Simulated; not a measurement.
# Ir9Ce3, revPBE: a self-consistent calculation at fixed positions

Program: an electronic-structure code (development build), plane waves with its own PAW datasets. The cell is strained, with displaced atoms. It was generated, and needn't be a real material.

## Input

Lengths are in Å, energies in eV and positions fractional. Keys for the starting density, mixing and convergence are left out.

```yaml
crystal:
  lattice:
    - [2.598405, 4.49246, -0.000103]
    - [-2.600501, 4.493671, 0.001171]
    - [-0.001406, -2.994358, 8.574756]
  atoms:
    - { symbol: Ir, position: [0.601642, 0.078485, 0.245296] }
    - { symbol: Ir, position: [0.615273, 0.576566, 0.251197] }
    - { symbol: Ir, position: [0.071327, 0.610996, 0.254857] }
    - { symbol: Ir, position: [0.408796, 0.933072, 0.748349] }
    - { symbol: Ir, position: [0.884819, 0.443919, 0.737459] }
    - { symbol: Ir, position: [0.404891, 0.42451, 0.749208] }
    - { symbol: Ir, position: [0.354878, 0.333481, 0.004856] }
    - { symbol: Ir, position: [0.668807, 0.661358, 0.995586] }
    - { symbol: Ce, position: [0.145642, 0.145248, 0.415978] }
    - { symbol: Ce, position: [0.854113, 0.87564, 0.585161] }
    - { symbol: Ce, position: [0.006722, 0.984525, 3.6e-05] }
    - { symbol: Ir, position: [0.521071, 0.500019, 0.506339] }
kpoints:
  mp_grid: { grid: [4, 4, 2], shift: [0.5, 0.5, 0.0] }
magnetization:
  spin_polarized: false
scf:
  occupations: { method: gaussian, width: 0.1335 }
  lower_state_search: "off"
hamiltonian:
  pseudopotentials: { kind: paw }
  xc: revpbe
basis:
  ecutwfc: 420
```

## Result

- Free energy: -127256.5747 eV per cell, -10604.7146 eV per atom (its zero depends on the PAW datasets)
- Energy extrapolated to zero smearing: -127256.5262 eV per cell
- Valence electrons: 189
- k-points at the start of the run: 16
- Spin: not polarised

Electrons near each atom are the smooth valence density's integral over a sphere (radii in Å: Ir 1.40, Ce 1.40). The spheres may overlap, only waves up to 11 Å⁻¹ are summed, and the values aren't ionic charges.

| Atom | Electrons |
|---|---|
| Ir 1 | 16.42 |
| Ir 2 | 16.42 |
| Ir 3 | 16.40 |
| Ir 4 | 16.41 |
| Ir 5 | 16.51 |
| Ir 6 | 16.42 |
| Ir 7 | 16.24 |
| Ir 8 | 16.29 |
| Ce 9 | 9.60 |
| Ce 10 | 9.62 |
| Ce 11 | 9.46 |
| Ir 12 | 16.42 |

Long-wave Fourier components of the smooth valence density, as its integral over the cell times exp(-iG·r), in electrons:

| h k l | d, Å | Re | Im |
|---|---|---|---|
| 0 0 1 | 8.575 | 6.57 | 0.61 |
| 0 1 0 | 4.434 | -31.5 | 3.01 |
| 1 0 0 | 4.432 | -31.5 | 7.54 |
| 1 1 -1 | 4.426 | -29.7 | 3.57 |
| 0 0 2 | 4.288 | -24.1 | -3.36 |
| 0 1 -1 | 4.248 | -6.88 | 2.82 |
| 1 0 -1 | 4.247 | -12.8 | 2.74 |
| 1 1 0 | 4.242 | -7.02 | 0.08 |
| 0 1 1 | 3.688 | 7.02 | -1.03 |
| 1 0 1 | 3.686 | 6.69 | -4.65 |
| 1 1 -2 | 3.683 | 8.39 | -0.58 |
| 1 0 -2 | 3.387 | -5.16 | -3.04 |
| 0 1 -2 | 3.387 | 0.37 | -3.28 |
| 1 1 1 | 3.385 | 1.37 | 3.22 |

This state isn't known to be the ground state.
